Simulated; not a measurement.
# SnSe4Cu2Zn, PBE0: a self-consistent calculation at fixed positions

Program: an electronic-structure code (development build), plane waves with its own PAW datasets. The cell matches entry 1531983 of the Crystallography Open Database, at 0.979 times its volume per atom.

## Input

Lengths are in Å, energies in eV and positions fractional. Keys for the starting density, mixing and convergence are left out.

```yaml
crystal:
  lattice:
    - [0.0, 5.648667, 0.0]
    - [5.648667, 0.0, 0.0]
    - [2.824334, 2.824334, -5.629502]
  atoms:
    - { symbol: Sn, position: [0.5, 0.5, 0.0] }
    - { symbol: Se, position: [0.6301, 0.6301, 0.2572] }
    - { symbol: Se, position: [0.3699, 0.8873, 0.7428] }
    - { symbol: Se, position: [0.1127, 0.1127, 0.2572] }
    - { symbol: Se, position: [0.8873, 0.3699, 0.7428] }
    - { symbol: Cu, position: [0.75, 0.25, 0.5] }
    - { symbol: Cu, position: [0.25, 0.75, 0.5] }
    - { symbol: Zn, position: [0.0, 0.0, 0.0] }
kpoints:
  mp_grid: { grid: [2, 2, 2], shift: [0, 0, 0] }
magnetization:
  spin_polarized: false
scf:
  occupations: { method: methfessel_paxton, width: 0.0478 }
hamiltonian:
  pseudopotentials: { kind: paw }
  xc: pbe0
basis:
  ecutwfc: 420
```

## Result

The hybrid ran on the mesh above. Its free energy and density were then corrected to a 4×4×3 mesh, by adding the change that a PBE run showed between the two meshes.

- Free energy: -44480.9859 eV per cell, -5560.1232 eV per atom (its zero depends on the PAW datasets)
- Valence electrons: 128
- k-points at the start of the run: 4
- Spin: not polarised

Electrons near each atom are the smooth valence density's integral over a sphere (radii in Å: Sn 1.40, Se 1.40, Cu 1.40, Zn 1.40). The spheres may overlap, only waves up to 11 Å⁻¹ are summed, and the values aren't ionic charges.

| Atom | Electrons |
|---|---|
| Sn 1 | 12.24 |
| Se 2 | 15.19 |
| Se 3 | 15.19 |
| Se 4 | 15.19 |
| Se 5 | 15.19 |
| Cu 6 | 18.60 |
| Cu 7 | 18.60 |
| Zn 8 | 11.40 |

Long-wave Fourier components of the smooth valence density, as its integral over the cell times exp(-iG·r), in electrons:

| h k l | d, Å | Re | Im |
|---|---|---|---|
| 0 0 1 | 5.630 | -15.4 | 0.00 |
| 0 1 0 | 5.049 | 1.33 | 0.00 |
| 0 1 1 | 5.049 | 1.33 | 0.00 |
| 1 0 0 | 5.049 | 1.33 | 0.00 |
| 1 0 1 | 5.049 | 1.33 | 0.00 |
| 1 1 1 | 3.994 | -13.1 | 0.00 |
| 1 -1 0 | 3.994 | -13.1 | 0.00 |
| 1 1 0 | 3.258 | 47.7 | -45.7 |
| 1 1 2 | 3.258 | 47.7 | 45.7 |
| 1 -1 1 | 3.258 | 47.7 | -45.7 |
| 1 -1 -1 | 3.258 | 47.7 | 45.7 |
| 0 1 -1 | 3.126 | -1.50 | 0.00 |
| 1 0 2 | 3.126 | -1.50 | 0.00 |
| 1 0 -1 | 3.126 | -1.50 | 0.00 |

This state isn't known to be the ground state.
